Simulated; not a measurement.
# IrOsCo2F12, PBE: a self-consistent calculation at fixed positions

Program: an electronic-structure code (development build), plane waves with its own PAW datasets. The cell is a crystal's, with a point defect. It was generated, and needn't be a real material.

## Input

Lengths are in Å, energies in eV and positions fractional. Keys for the starting density, mixing and convergence are left out.

```yaml
crystal:
  lattice:
    - [5.039492, 2.907548, -4.629124]
    - [-2.33549, 4.158504, 0.072943]
    - [2.471234, 1.542088, 4.63181]
  atoms:
    - { symbol: Ir, position: [0.990918, 0.982652, 0.020322] }
    - { symbol: Os, position: [0.504606, 0.476602, 0.479943] }
    - { symbol: Co, position: [0.026055, 0.467992, 0.545188] }
    - { symbol: Co, position: [0.476826, 0.98028, 0.001963] }
    - { symbol: F, position: [0.244766, 0.873235, 0.990379] }
    - { symbol: F, position: [0.759351, 0.3395, 0.526718] }
    - { symbol: F, position: [0.054327, 0.307425, 0.846345] }
    - { symbol: F, position: [0.552666, 0.822291, 0.335415] }
    - { symbol: F, position: [0.463684, 0.302019, 0.214926] }
    - { symbol: F, position: [0.936434, 0.817292, 0.718052] }
    - { symbol: F, position: [0.25904, 0.606397, 0.522277] }
    - { symbol: F, position: [0.76058, 0.126984, 0.998893] }
    - { symbol: F, position: [0.435529, 0.170693, 0.702955] }
    - { symbol: F, position: [0.957895, 0.700173, 0.179666] }
    - { symbol: F, position: [0.047455, 0.146956, 0.305965] }
    - { symbol: F, position: [0.529887, 0.660038, 0.810695] }
kpoints:
  mp_grid: { grid: [3, 4, 4], shift: [0.5, 0.0, 0.5] }
magnetization:
  spin_polarized: false
scf:
  occupations: { method: fermi_dirac }
  lower_state_search: "off"
hamiltonian:
  pseudopotentials: { kind: paw }
  xc: pbe
basis:
  ecutwfc: 420
```

## Result

- Free energy: -43257.5643 eV per cell, -2703.5978 eV per atom (its zero depends on the PAW datasets)
- Energy extrapolated to zero smearing: -43257.3333 eV per cell
- Valence electrons: 151
- k-points at the start of the run: 24
- Spin: not polarised

Electrons near each atom are the smooth valence density's integral over a sphere (radii in Å: Ir 1.40, Os 1.40, Co 1.39, F 0.96). The spheres may overlap, only waves up to 11 Å⁻¹ are summed, and the values aren't ionic charges.

| Atom | Electrons |
|---|---|
| Ir 1 | 18.29 |
| Os 2 | 15.97 |
| Co 3 | 16.96 |
| Co 4 | 17.33 |
| F 5 | 6.79 |
| F 6 | 6.71 |
| F 7 | 6.85 |
| F 8 | 6.79 |
| F 9 | 6.93 |
| F 10 | 6.78 |
| F 11 | 6.75 |
| F 12 | 6.77 |
| F 13 | 6.78 |
| F 14 | 7.06 |
| F 15 | 6.86 |
| F 16 | 6.73 |

Long-wave Fourier components of the smooth valence density, as its integral over the cell times exp(-iG·r), in electrons:

| h k l | d, Å | Re | Im |
|---|---|---|---|
| 1 0 0 | 7.389 | 1.39 | -4.17 |
| 0 0 1 | 5.434 | 3.25 | 3.35 |
| 0 1 0 | 4.767 | 4.36 | -2.60 |
| 1 0 -1 | 4.629 | -0.58 | -3.24 |
| 1 0 1 | 4.163 | 2.08 | 3.16 |
| 1 1 0 | 4.012 | 2.48 | 0.49 |
| 1 -1 0 | 3.999 | -6.06 | 3.02 |
| 2 0 0 | 3.695 | 62.3 | 3.24 |
| 0 1 1 | 3.652 | 56.2 | 0.96 |
| 0 1 -1 | 3.518 | 54.9 | 13.9 |
| 1 -1 -1 | 3.372 | 2.78 | 0.99 |
| 1 1 -1 | 3.273 | -0.34 | 2.82 |
| 2 0 -1 | 3.226 | 5.98 | 11.1 |
| 1 1 1 | 3.185 | 2.47 | -8.62 |

This state isn't known to be the ground state.
